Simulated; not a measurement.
# TmGe, r2SCAN: a self-consistent calculation at fixed positions

Program: an electronic-structure code (development build), plane waves with its own PAW datasets. The cell is a known structure type with other elements put in, then strained and with its atoms displaced. It was generated, and needn't be a real material.

## Input

Lengths are in Å, energies in eV and positions fractional. Keys for the starting density, mixing and convergence are left out.

```yaml
crystal:
  lattice:
    - [-0.019851, 2.882232, 2.761149]
    - [2.877206, 0.03071, 2.710588]
    - [2.892889, 2.847355, 0.015026]
  atoms:
    - { symbol: Tm, position: [0.071174, 0.027464, 0.936505], spin: 2.0 }
    - { symbol: Ge, position: [0.591277, 0.455954, 0.566482] }
  symmetry: { detect: false, time_reversal: true }
kpoints:
  mp_grid: { grid: [6, 6, 6], shift: [0.0, 0.5, 0.5] }
magnetization:
  spin_polarized: true
scf:
  occupations: { method: fermi_dirac }
  lower_state_search: "off"
hamiltonian:
  pseudopotentials: { kind: paw }
  xc: r2scan
basis:
  ecutwfc: 500
```

## Result

- Free energy: -17226.0408 eV per cell, -8613.0204 eV per atom (its zero depends on the PAW datasets)
- Energy extrapolated to zero smearing: -17225.9940 eV per cell
- Valence electrons: 37
- k-points at the start of the run: 108
- Spin: collinear
- Total spin moment of the cell: about 1.8 μB

Electrons near each atom are the smooth valence density's integral over a sphere (radii in Å: Tm 1.40, Ge 1.40). The spheres may overlap, only waves up to 11 Å⁻¹ are summed, and the values aren't ionic charges. The spin moments are the program's own, from other spheres that don't overlap.

| Atom | Electrons | Spin moment, μB |
|---|---|---|
| Tm 1 | 20.92 | 1.77 |
| Ge 2 | 13.20 | 0.01 |

Long-wave Fourier components of the smooth valence density, as the integral over the cell of the density times exp(-iG·r), in electrons:

| h k l | d, Å | Re | Im |
|---|---|---|---|
| 1 0 0 | 3.300 | 6.25 | -1.56 |
| 1 1 1 | 3.269 | 8.30 | 3.12 |
| 0 0 1 | 3.244 | 5.75 | 10.5 |
| 0 1 0 | 3.220 | 6.28 | -5.59 |
| 0 1 1 | 2.895 | 24.3 | 2.08 |
| 1 0 1 | 2.849 | 20.2 | -8.65 |
| 1 1 0 | 2.728 | 20.7 | -11.2 |
| 1 -1 0 | 2.032 | 16.1 | -8.68 |
| 1 1 2 | 2.029 | 14.6 | -4.59 |
| 1 0 -1 | 1.998 | 14.8 | -9.75 |
| 2 1 1 | 1.994 | 11.0 | -14.0 |
| 1 2 1 | 1.973 | 17.0 | -7.39 |
| 0 1 -1 | 1.947 | 14.9 | -1.50 |
| 1 -1 -1 | 1.744 | 1.95 | -3.49 |

This state isn't known to be the ground state. An open f shell has many self-consistent states, and a run often ends in a higher one.
